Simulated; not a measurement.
# Yb4Au4, PBE: a self-consistent calculation at fixed positions

Program: an electronic-structure code (development build), plane waves with its own PAW datasets. The cell is a known structure type with other elements put in, then strained and with its atoms displaced. It was generated, and needn't be a real material.

## Input

Lengths are in Å, energies in eV and positions fractional. Keys for the starting density, mixing and convergence are left out.

```yaml
crystal:
  lattice:
    - [6.906556, 0.237147, -0.01793]
    - [0.153893, 4.687586, -0.118788]
    - [-0.01447, -0.147732, 5.680805]
  atoms:
    - { symbol: Yb, position: [0.188309, 0.262592, 0.149071] }
    - { symbol: Yb, position: [0.301116, 0.772795, 0.648739] }
    - { symbol: Yb, position: [0.694328, 0.213928, 0.353615] }
    - { symbol: Yb, position: [0.813274, 0.696109, 0.837928] }
    - { symbol: Au, position: [0.047482, 0.241648, 0.659299] }
    - { symbol: Au, position: [0.456579, 0.753572, 0.164129] }
    - { symbol: Au, position: [0.561397, 0.223891, 0.837468] }
    - { symbol: Au, position: [0.966148, 0.765778, 0.353907] }
kpoints:
  mp_grid: { grid: [3, 4, 3], shift: [0.0, 0.5, 0.5] }
magnetization:
  spin_polarized: false
scf:
  occupations: { method: methfessel_paxton, width: 0.0426 }
  lower_state_search: "off"
hamiltonian:
  pseudopotentials: { kind: paw }
  xc: pbe
basis:
  ecutwfc: 420
```

## Result

- Free energy: -107783.1993 eV per cell, -13472.8999 eV per atom (its zero depends on the PAW datasets)
- Energy extrapolated to zero smearing: -107783.1995 eV per cell
- Valence electrons: 172
- k-points at the start of the run: 18
- Spin: not polarised

Electrons near each atom are the smooth valence density's integral over a sphere (radii in Å: Yb 1.40, Au 1.40). The spheres may overlap, only waves up to 11 Å⁻¹ are summed, and the values aren't ionic charges.

| Atom | Electrons |
|---|---|
| Yb 1 | 22.09 |
| Yb 2 | 22.14 |
| Yb 3 | 22.13 |
| Yb 4 | 22.13 |
| Au 5 | 18.01 |
| Au 6 | 17.91 |
| Au 7 | 17.92 |
| Au 8 | 17.98 |

Long-wave Fourier components of the smooth valence density, as the integral over the cell of the density times exp(-iG·r), in electrons:

| h k l | d, Å | Re | Im |
|---|---|---|---|
| 1 0 0 | 6.895 | 3.10 | 0.12 |
| 0 0 1 | 5.675 | -3.59 | 1.86 |
| 0 1 0 | 4.675 | 4.35 | -0.61 |
| 1 0 -1 | 4.387 | -12.8 | -1.88 |
| 1 0 1 | 4.376 | -17.6 | 1.78 |
| 1 1 0 | 3.996 | -2.56 | -2.35 |
| 1 -1 0 | 3.755 | -8.61 | -1.81 |
| 0 1 -1 | 3.702 | 4.47 | 1.38 |
| 0 1 1 | 3.521 | -20.4 | -6.53 |
| 2 0 0 | 3.447 | -9.55 | -4.84 |
| 1 1 -1 | 3.339 | -39.4 | -2.28 |
| 1 1 1 | 3.200 | -23.0 | -6.75 |
| 1 -1 1 | 3.190 | 37.9 | -3.92 |
| 1 -1 -1 | 3.076 | 14.0 | 2.80 |

This state isn't known to be the ground state.
